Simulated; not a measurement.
# Cs2MoNaF6, PBE +U: a self-consistent calculation at fixed positions

Program: an electronic-structure code (development build), plane waves with its own PAW datasets. The cell is a known structure type with other elements put in, then strained and with its atoms displaced. It was generated, and needn't be a real material.

## Input

Lengths are in Å, energies in eV and positions fractional. Keys for the starting density, mixing and convergence are left out.

```yaml
crystal:
  lattice:
    - [-0.024295, 4.512428, 4.368053]
    - [4.476331, -0.051771, 4.395529]
    - [4.436815, 4.500388, -0.012255]
  atoms:
    - { symbol: Cs, position: [0.265835, 0.250746, 0.26352] }
    - { symbol: Cs, position: [0.788208, 0.742337, 0.732665] }
    - { symbol: Mo, position: [0.97279, 0.98459, 0.971242] }
    - { symbol: Na, position: [0.451764, 0.491416, 0.533184] }
    - { symbol: F, position: [0.773912, 0.204183, 0.254088] }
    - { symbol: F, position: [0.278048, 0.692856, 0.258856] }
    - { symbol: F, position: [0.24843, 0.715797, 0.81383] }
    - { symbol: F, position: [0.754473, 0.217288, 0.789659] }
    - { symbol: F, position: [0.18644, 0.20587, 0.811182] }
    - { symbol: F, position: [0.706617, 0.781024, 0.235574] }
kpoints:
  mp_grid: { grid: [4, 4, 4], shift: [0.5, 0.0, 0.0] }
magnetization:
  spin_polarized: true
scf:
  occupations: { method: fermi_dirac }
hamiltonian:
  pseudopotentials: { kind: paw }
  xc: pbe
  hubbard:
    projectors: all-electron-ortho-atomic
    sites: [{ species: Mo, l: d, u_eff: 2.39 }]
    double_counting: amf
basis:
  ecutwfc: 420
```

## Result

- Free energy: -22642.6300 eV per cell, -2264.2630 eV per atom (its zero depends on the PAW datasets)
- Energy extrapolated to zero smearing: -22642.6300 eV per cell
- Valence electrons: 83
- k-points at the start of the run: 32
- Spin: collinear
- Total spin moment of the cell: about 1.0 μB

Electrons near each atom are the smooth valence density's integral over a sphere (radii in Å: Cs 1.40, Mo 1.40, Na 1.40, F 0.96). The spheres may overlap, only waves up to 11 Å⁻¹ are summed, and the values aren't ionic charges. The spin moments are the program's own, from other spheres that don't overlap.

| Atom | Electrons | Spin moment, μB |
|---|---|---|
| Cs 1 | 6.72 | 0.00 |
| Cs 2 | 6.71 | 0.01 |
| Mo 3 | 13.02 | 0.44 |
| Na 4 | 8.43 | 0.00 |
| F 5 | 6.67 | 0.00 |
| F 6 | 6.69 | 0.00 |
| F 7 | 6.74 | 0.03 |
| F 8 | 6.80 | 0.03 |
| F 9 | 6.75 | 0.04 |
| F 10 | 6.71 | 0.03 |

Eigenvalues of the Hubbard occupation matrices (spin up; spin down):

- Mo 3 4d: 0.13 0.22 0.24 0.98 0.98; 0.14 0.15 0.22 0.25 0.98

Long-wave Fourier components of the smooth valence density, as its integral over the cell times exp(-iG·r), in electrons:

| h k l | d, Å | Re | Im |
|---|---|---|---|
| 0 1 0 | 5.197 | 5.32 | 0.69 |
| 1 0 0 | 5.154 | 4.97 | -0.37 |
| 0 0 1 | 5.137 | 8.58 | 2.11 |
| 1 1 1 | 5.119 | 6.65 | 3.46 |
| 1 0 1 | 4.532 | 18.8 | 8.05 |
| 0 1 1 | 4.468 | 19.5 | 1.12 |
| 1 1 0 | 4.388 | 20.2 | 6.90 |
| 1 -1 0 | 3.205 | 11.0 | 12.2 |
| 0 1 -1 | 3.166 | 11.0 | -0.52 |
| 1 1 2 | 3.159 | 9.33 | 8.46 |
| 2 1 1 | 3.138 | 9.30 | -0.66 |
| 1 2 1 | 3.136 | 9.26 | 2.86 |
| 1 0 -1 | 3.126 | 10.9 | -3.94 |
| 1 -1 1 | 2.739 | 4.38 | 2.25 |

This state isn't known to be the ground state.
